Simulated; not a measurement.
# O16Ni4Pd4Pt, r2SCAN +U: a self-consistent calculation at fixed positions

Program: an electronic-structure code (development build), plane waves with its own PAW datasets. The cell is a crystal's, with a point defect. It was generated, and needn't be a real material.

## Input

Lengths are in Å, energies in eV and positions fractional. Keys for the starting density, mixing and convergence are left out.

```yaml
crystal:
  lattice:
    - [9.825777, -0.067204, -0.15607]
    - [-0.259625, 4.820121, 0.072648]
    - [-1.048964, 0.152904, 5.992516]
  atoms:
    - { symbol: O, position: [0.395337, 0.580434, 0.376314], spin: 0.0 }
    - { symbol: O, position: [0.898068, 0.577338, 0.380194], spin: 0.0 }
    - { symbol: O, position: [0.111241, 0.425253, 0.623344], spin: 0.0 }
    - { symbol: O, position: [0.598553, 0.427472, 0.622533], spin: 0.0 }
    - { symbol: Ni, position: [0.022154, 0.264093, 0.311886], spin: 2.0 }
    - { symbol: Ni, position: [0.521868, 0.248881, 0.309767], spin: -2.0 }
    - { symbol: Ni, position: [0.479372, 0.730728, 0.674958], spin: 2.0 }
    - { symbol: Ni, position: [0.986064, 0.749864, 0.672503], spin: -2.0 }
    - { symbol: O, position: [0.115473, 0.947047, 0.398252], spin: 0.0 }
    - { symbol: O, position: [0.615278, 0.961752, 0.41863], spin: 0.0 }
    - { symbol: O, position: [0.396754, 0.053058, 0.586425], spin: 0.0 }
    - { symbol: O, position: [0.88846, 0.028084, 0.59839], spin: 0.0 }
    - { symbol: Pd, position: [0.250686, 0.255334, 0.849025], spin: 1.0 }
    - { symbol: Pd, position: [0.751095, 0.223621, 0.84529], spin: -1.0 }
    - { symbol: Pd, position: [0.251328, 0.75511, 0.167533], spin: 1.0 }
    - { symbol: Pd, position: [0.757019, 0.754197, 0.150198], spin: -1.0 }
    - { symbol: O, position: [0.130012, 0.432085, 0.14006], spin: 0.0 }
    - { symbol: O, position: [0.6229, 0.423009, 0.14161], spin: 0.0 }
    - { symbol: O, position: [0.376037, 0.579329, 0.857057], spin: 0.0 }
    - { symbol: O, position: [0.883842, 0.569275, 0.857633], spin: 0.0 }
    - { symbol: O, position: [0.371045, 0.114765, 0.113095], spin: 0.0 }
    - { symbol: O, position: [0.869689, 0.108833, 0.113388], spin: 0.0 }
    - { symbol: O, position: [0.132569, 0.874887, 0.894695], spin: 0.0 }
    - { symbol: O, position: [0.63644, 0.883354, 0.874017], spin: 0.0 }
    - { symbol: Pt, position: [0.238691, 0.742639, 0.707092], spin: 0.0 }
kpoints:
  mp_grid: { grid: [2, 4, 3], shift: [0.5, 0.5, 0.0] }
magnetization:
  spin_polarized: true
scf:
  occupations: { method: fermi_dirac, width: 0.0354 }
hamiltonian:
  pseudopotentials: { kind: paw }
  xc: r2scan
  hubbard:
    projectors: atomic
    sites:
      - { species: Ni, l: d, u_eff: 5.21 }
      - { species: Pd, l: d, u_eff: 3.14 }
basis:
  ecutwfc: 500
```

## Result

- Free energy: -72903.3708 eV per cell, -2916.1348 eV per atom (its zero depends on the PAW datasets)
- Energy extrapolated to zero smearing: -72903.3547 eV per cell
- Valence electrons: 258
- k-points at the start of the run: 12
- Spin: collinear

Electrons near each atom are the smooth valence density's integral over a sphere (radii in Å: O 0.95, Ni 1.38, Pd 1.40, Pt 1.40). The spheres may overlap, only waves up to 11 Å⁻¹ are summed, and the values aren't ionic charges. The spin moments are the program's own, from other spheres that don't overlap.

| Atom | Electrons | Spin moment, μB |
|---|---|---|
| O 1 | 5.58 | -0.32 |
| O 2 | 5.51 | -0.67 |
| O 3 | 5.75 | -0.01 |
| O 4 | 5.46 | -0.76 |
| Ni 5 | 18.32 | 1.59 |
| Ni 6 | 18.79 | -1.75 |
| Ni 7 | 18.78 | 1.29 |
| Ni 8 | 18.92 | -1.47 |
| O 9 | 5.56 | 0.11 |
| O 10 | 5.42 | -1.00 |
| O 11 | 5.51 | -0.52 |
| O 12 | 5.47 | -0.88 |
| Pd 13 | 17.95 | -0.18 |
| Pd 14 | 17.56 | -0.43 |
| Pd 15 | 17.85 | 0.30 |
| Pd 16 | 17.55 | -0.23 |
| O 17 | 5.62 | 0.49 |
| O 18 | 5.59 | -0.62 |
| O 19 | 6.05 | -0.04 |
| O 20 | 5.52 | 0.53 |
| O 21 | 5.68 | -0.21 |
| O 22 | 5.68 | -0.29 |
| O 23 | 5.85 | -0.01 |
| O 24 | 5.67 | -0.18 |
| Pt 25 | 18.30 | -0.06 |

Long-wave Fourier components of the smooth valence density, as its integral over the cell times exp(-iG·r), in electrons:

| h k l | d, Å | Re | Im |
|---|---|---|---|
| 1 0 0 | 9.638 | 1.56 | -18.1 |
| 0 0 1 | 5.972 | -0.15 | 13.1 |
| 1 0 -1 | 5.560 | -12.2 | 4.72 |
| 2 0 0 | 4.819 | -4.75 | -2.08 |
| 0 1 0 | 4.815 | -2.63 | 15.6 |
| 1 0 1 | 4.701 | 12.8 | 4.91 |
| 1 -1 0 | 4.401 | -14.0 | 1.92 |
| 1 1 0 | 4.220 | 14.0 | 8.19 |
| 2 0 -1 | 4.146 | -49.1 | 14.2 |
| 0 1 1 | 3.821 | -28.1 | -7.45 |
| 1 -1 -1 | 3.765 | 8.36 | 10.2 |
| 0 1 -1 | 3.680 | 26.9 | -6.32 |
| 1 1 -1 | 3.526 | -0.39 | -12.3 |
| 2 -1 0 | 3.499 | 4.89 | 12.4 |

This state isn't known to be the ground state.
